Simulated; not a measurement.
# Ce3Tl, PBE: a self-consistent calculation at fixed positions

Program: an electronic-structure code (development build), plane waves with its own PAW datasets. The cell is strained, with displaced atoms. It was generated, and needn't be a real material.

## Input

Lengths are in Å, energies in eV and positions fractional. Keys for the starting density, mixing and convergence are left out.

```yaml
crystal:
  lattice:
    - [4.832301, -0.105677, 0.017128]
    - [-0.105677, 4.941054, 0.055806]
    - [0.017128, 0.055806, 4.857274]
  atoms:
    - { symbol: Ce, position: [0.994819, 0.555331, 0.466631] }
    - { symbol: Ce, position: [0.485454, 0.969844, 0.512831] }
    - { symbol: Ce, position: [0.460747, 0.467985, 0.02299] }
    - { symbol: Tl, position: [0.008826, 0.034739, 0.029088] }
kpoints:
  mp_grid: { grid: [4, 4, 4], shift: [0.0, 0.5, 0.0] }
magnetization:
  spin_polarized: true
scf:
  occupations: { method: fermi_dirac, width: 0.0456 }
hamiltonian:
  pseudopotentials: { kind: paw }
  xc: pbe
basis:
  ecutwfc: 420
```

## Result

- Free energy: -31171.0087 eV per cell, -7792.7522 eV per atom (its zero depends on the PAW datasets)
- Energy extrapolated to zero smearing: -31170.9583 eV per cell
- Valence electrons: 49
- k-points at the start of the run: 32
- Spin: collinear
- Total spin moment of the cell: about 3.3 μB

Electrons near each atom are the smooth valence density's integral over a sphere (radii in Å: Ce 1.40, Tl 1.40). The spheres may overlap, only waves up to 11 Å⁻¹ are summed, and the values aren't ionic charges. The spin moments are the program's own, from other spheres that don't overlap.

| Atom | Electrons | Spin moment, μB |
|---|---|---|
| Ce 1 | 9.50 | 0.87 |
| Ce 2 | 9.47 | 0.90 |
| Ce 3 | 9.48 | 0.85 |
| Tl 4 | 11.46 | -0.01 |

Long-wave Fourier components of the smooth valence density, as the integral over the cell of the density times exp(-iG·r), in electrons:

| h k l | d, Å | Re | Im |
|---|---|---|---|
| 0 1 0 | 4.937 | 2.19 | 0.53 |
| 0 0 1 | 4.856 | 1.90 | -4.06 |
| 1 0 0 | 4.829 | 2.22 | -3.04 |
| 1 -1 0 | 3.529 | 2.66 | 0.03 |
| 0 1 1 | 3.502 | 1.72 | -4.91 |
| 1 0 1 | 3.438 | 2.34 | -3.67 |
| 0 1 -1 | 3.423 | 2.04 | -6.66 |
| 1 0 -1 | 3.411 | 2.76 | 0.83 |
| 1 1 0 | 3.380 | 2.03 | 0.44 |
| 1 -1 -1 | 2.870 | 18.6 | 3.64 |
| 1 -1 1 | 2.841 | 18.0 | 1.03 |
| 1 1 1 | 2.802 | 17.4 | -1.22 |
| 1 1 -1 | 2.747 | 16.2 | 1.03 |
| 0 2 0 | 2.468 | 12.8 | -1.94 |

This state isn't known to be the ground state. An open f shell has many self-consistent states, and a run often ends in a higher one.
